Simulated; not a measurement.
# K2Yb2S4, PBE: a self-consistent calculation at fixed positions

Program: an electronic-structure code (development build), plane waves with its own PAW datasets. The cell is strained, with displaced atoms. It was generated, and needn't be a real material.

## Input

Lengths are in Å, energies in eV and positions fractional. Keys for the starting density, mixing and convergence are left out.

```yaml
crystal:
  lattice:
    - [6.033189, 3.466169, -0.062931]
    - [-1.995236, 3.438756, -0.012598]
    - [-0.054098, -2.350431, 7.391022]
  atoms:
    - { symbol: K, position: [0.976596, 0.93807, 0.033609] }
    - { symbol: K, position: [0.565846, 0.555198, 0.998308] }
    - { symbol: Yb, position: [0.27357, 0.783567, 0.515969] }
    - { symbol: Yb, position: [0.740435, 0.247557, 0.488945] }
    - { symbol: S, position: [0.119724, 0.318883, 0.731015] }
    - { symbol: S, position: [0.592952, 0.902872, 0.684987] }
    - { symbol: S, position: [0.379179, 0.123726, 0.322881] }
    - { symbol: S, position: [0.896056, 0.669326, 0.321217] }
kpoints:
  mp_grid: { grid: [3, 5, 3], shift: [0.0, 0.5, 0.5] }
magnetization:
  spin_polarized: false
scf:
  occupations: { method: fermi_dirac }
  lower_state_search: "off"
hamiltonian:
  pseudopotentials: { kind: paw }
  xc: pbe
basis:
  ecutwfc: 420
```

## Result

- Free energy: -34285.3769 eV per cell, -4285.6721 eV per atom (its zero depends on the PAW datasets)
- Energy extrapolated to zero smearing: -34285.1662 eV per cell
- Valence electrons: 90
- k-points at the start of the run: 23
- Spin: not polarised

Electrons near each atom are the smooth valence density's integral over a sphere (radii in Å: K 1.40, Yb 1.40, S 1.32). The spheres may overlap, only waves up to 11 Å⁻¹ are summed, and the values aren't ionic charges.

| Atom | Electrons |
|---|---|
| K 1 | 7.87 |
| K 2 | 7.86 |
| Yb 3 | 22.19 |
| Yb 4 | 22.04 |
| S 5 | 5.24 |
| S 6 | 5.49 |
| S 7 | 5.44 |
| S 8 | 5.42 |

Long-wave Fourier components of the smooth valence density, as its integral over the cell times exp(-iG·r), in electrons:

| h k l | d, Å | Re | Im |
|---|---|---|---|
| 0 0 1 | 7.373 | -35.9 | -0.26 |
| 1 0 0 | 6.854 | -4.11 | 3.27 |
| 1 0 -1 | 5.518 | 1.57 | 5.52 |
| 1 0 1 | 4.636 | 9.49 | 0.82 |
| 0 1 -1 | 3.845 | -5.25 | 4.40 |
| 0 1 0 | 3.832 | 6.48 | 3.41 |
| 0 0 2 | 3.687 | 36.7 | -1.17 |
| 1 0 -2 | 3.510 | 0.24 | 4.89 |
| 2 0 0 | 3.427 | -22.5 | 0.73 |
| 1 -1 0 | 3.419 | -23.8 | -4.01 |
| 1 1 -1 | 3.412 | -24.4 | 4.22 |
| 2 0 -1 | 3.336 | 30.4 | -5.61 |
| 1 -1 1 | 3.297 | 33.8 | -0.58 |
| 1 1 0 | 3.276 | 29.9 | -5.69 |

This state isn't known to be the ground state.
